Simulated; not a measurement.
# S2CrCu, a composed functional: a self-consistent calculation at fixed positions

Program: an electronic-structure code (development build), plane waves with its own PAW datasets. The cell is strained, with displaced atoms. It was generated, and needn't be a real material.

## Input

Lengths are in Å, energies in eV and positions fractional. Keys for the starting density, mixing and convergence are left out.

```yaml
crystal:
  lattice:
    - [1.596843, 2.961891, -0.150043]
    - [-1.8103, 3.08513, -0.118678]
    - [-1.795645, 0.789995, 6.051844]
  atoms:
    - { symbol: S, position: [0.262487, 0.474551, 0.775889] }
    - { symbol: Cr, position: [0.846753, 0.270647, 0.578485], spin: 3.0 }
    - { symbol: S, position: [0.132059, 0.734638, 0.402035] }
    - { symbol: Cu, position: [0.011404, 0.990536, 0.004226], spin: 1.0 }
kpoints:
  mp_grid: { grid: [4, 4, 2], shift: [0, 0, 0] }
magnetization:
  spin_polarized: true
scf:
  occupations: { method: fermi_dirac }
hamiltonian:
  pseudopotentials: { kind: paw }
  xc: { preset: r2scan0, exx: 0.096 }
basis:
  ecutwfc: 500
```

## Result

The hybrid ran on the mesh above. Its free energy and density were then corrected to a 6×6×3 mesh, by adding the change that an r2SCAN run showed between the two meshes.

- Free energy: -11824.1330 eV per cell, -2956.0333 eV per atom (its zero depends on the PAW datasets)
- Valence electrons: 45
- k-points at the start of the run: 20
- Spin: collinear
- Total spin moment of the cell: about 2.8 μB

Electrons near each atom are the smooth valence density's integral over a sphere (radii in Å: S 1.32, Cr 1.40, Cu 1.40). The spheres may overlap, only waves up to 11 Å⁻¹ are summed, and the values aren't ionic charges. The spin moments are the program's own, from other spheres that don't overlap.

| Atom | Electrons | Spin moment, μB |
|---|---|---|
| S 1 | 5.80 | -0.05 |
| Cr 2 | 14.10 | 2.49 |
| S 3 | 5.78 | -0.09 |
| Cu 4 | 18.52 | 0.01 |

Long-wave Fourier components of the smooth valence density, as the integral over the cell of the density times exp(-iG·r), in electrons:

| h k l | d, Å | Re | Im |
|---|---|---|---|
| 0 0 1 | 6.061 | 3.46 | 7.38 |
| 0 0 2 | 3.031 | 18.2 | -5.27 |
| 1 1 0 | 3.012 | 23.2 | -1.91 |
| 0 1 1 | 3.002 | 21.8 | 3.50 |
| 0 1 0 | 2.920 | 10.5 | -6.24 |
| 1 0 0 | 2.809 | 20.6 | 2.36 |
| 1 0 -1 | 2.790 | 10.5 | -7.45 |
| 1 1 1 | 2.781 | 8.55 | 5.83 |
| 1 1 -1 | 2.621 | 5.34 | 2.31 |
| 0 1 2 | 2.507 | 5.94 | -3.37 |
| 0 1 -1 | 2.370 | 8.82 | 8.56 |
| 1 0 1 | 2.361 | 5.83 | -4.82 |
| 1 0 -2 | 2.327 | 8.83 | 7.09 |
| 1 1 2 | 2.221 | 10.4 | -8.19 |

This state isn't known to be the ground state. The atoms' spin moments are those before the correction to the finer mesh. A hybrid can settle in a wrong state on a partly filled d or f shell, so these values are doubtful.
